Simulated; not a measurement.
# Si4Ir4, a composed functional: a self-consistent calculation at fixed positions

Program: an electronic-structure code (development build), plane waves with its own PAW datasets. The cell is strained, with displaced atoms. It was generated, and needn't be a real material.

## Input

Lengths are in Å, energies in eV and positions fractional. Keys for the starting density, mixing and convergence are left out.

```yaml
crystal:
  lattice:
    - [5.591059, -0.02266, -0.003864]
    - [-0.013091, 3.221513, -0.009939]
    - [-0.004361, -0.019416, 6.231578]
  atoms:
    - { symbol: Si, position: [0.220175, 0.279069, 0.581766] }
    - { symbol: Si, position: [0.297116, 0.655246, 0.058116] }
    - { symbol: Si, position: [0.736928, 0.288732, 0.928409] }
    - { symbol: Si, position: [0.766684, 0.82718, 0.455419] }
    - { symbol: Ir, position: [0.014538, 0.192653, 0.221567] }
    - { symbol: Ir, position: [0.508664, 0.775886, 0.737719] }
    - { symbol: Ir, position: [0.5136, 0.133762, 0.308185] }
    - { symbol: Ir, position: [0.948377, 0.797297, 0.740844] }
kpoints:
  mp_grid: { grid: [3, 6, 3], shift: [0.0, 0.5, 0.0] }
magnetization:
  spin_polarized: false
scf:
  occupations: { method: fermi_dirac }
  lower_state_search: "off"
hamiltonian:
  pseudopotentials: { kind: paw }
  xc: { exchange: rpw86, correlation: pbe }
basis:
  ecutwfc: 420
```

## Result

- Free energy: -50638.2473 eV per cell, -6329.7809 eV per atom (its zero depends on the PAW datasets)
- Energy extrapolated to zero smearing: -50638.2031 eV per cell
- Valence electrons: 84
- k-points at the start of the run: 27
- Spin: not polarised

Electrons near each atom are the smooth valence density's integral over a sphere (radii in Å: Si 1.40, Ir 1.40). The spheres may overlap, only waves up to 11 Å⁻¹ are summed, and the values aren't ionic charges.

| Atom | Electrons |
|---|---|
| Si 1 | 3.99 |
| Si 2 | 3.81 |
| Si 3 | 4.30 |
| Si 4 | 5.65 |
| Ir 5 | 16.25 |
| Ir 6 | 16.65 |
| Ir 7 | 16.52 |
| Ir 8 | 16.81 |

Long-wave Fourier components of the smooth valence density, as the integral over the cell of the density times exp(-iG·r), in electrons:

| h k l | d, Å | Re | Im |
|---|---|---|---|
| 0 0 1 | 6.231 | -4.70 | 1.99 |
| 1 0 0 | 5.591 | -0.97 | 5.51 |
| 1 0 -1 | 4.164 | 10.7 | -0.12 |
| 1 0 1 | 4.159 | 0.85 | -2.08 |
| 0 1 0 | 3.221 | 15.2 | 2.51 |
| 0 0 2 | 3.116 | -34.5 | 0.29 |
| 0 1 -1 | 2.869 | 29.4 | 4.63 |
| 0 1 1 | 2.854 | -35.2 | -5.51 |
| 1 -1 0 | 2.801 | 1.98 | 4.83 |
| 2 0 0 | 2.796 | 31.7 | 1.56 |
| 1 1 0 | 2.781 | -5.32 | -0.67 |
| 1 0 -2 | 2.723 | 1.20 | 5.89 |
| 1 0 2 | 2.720 | -3.90 | -11.8 |
| 1 -1 1 | 2.559 | 1.47 | 9.14 |

This state isn't known to be the ground state.
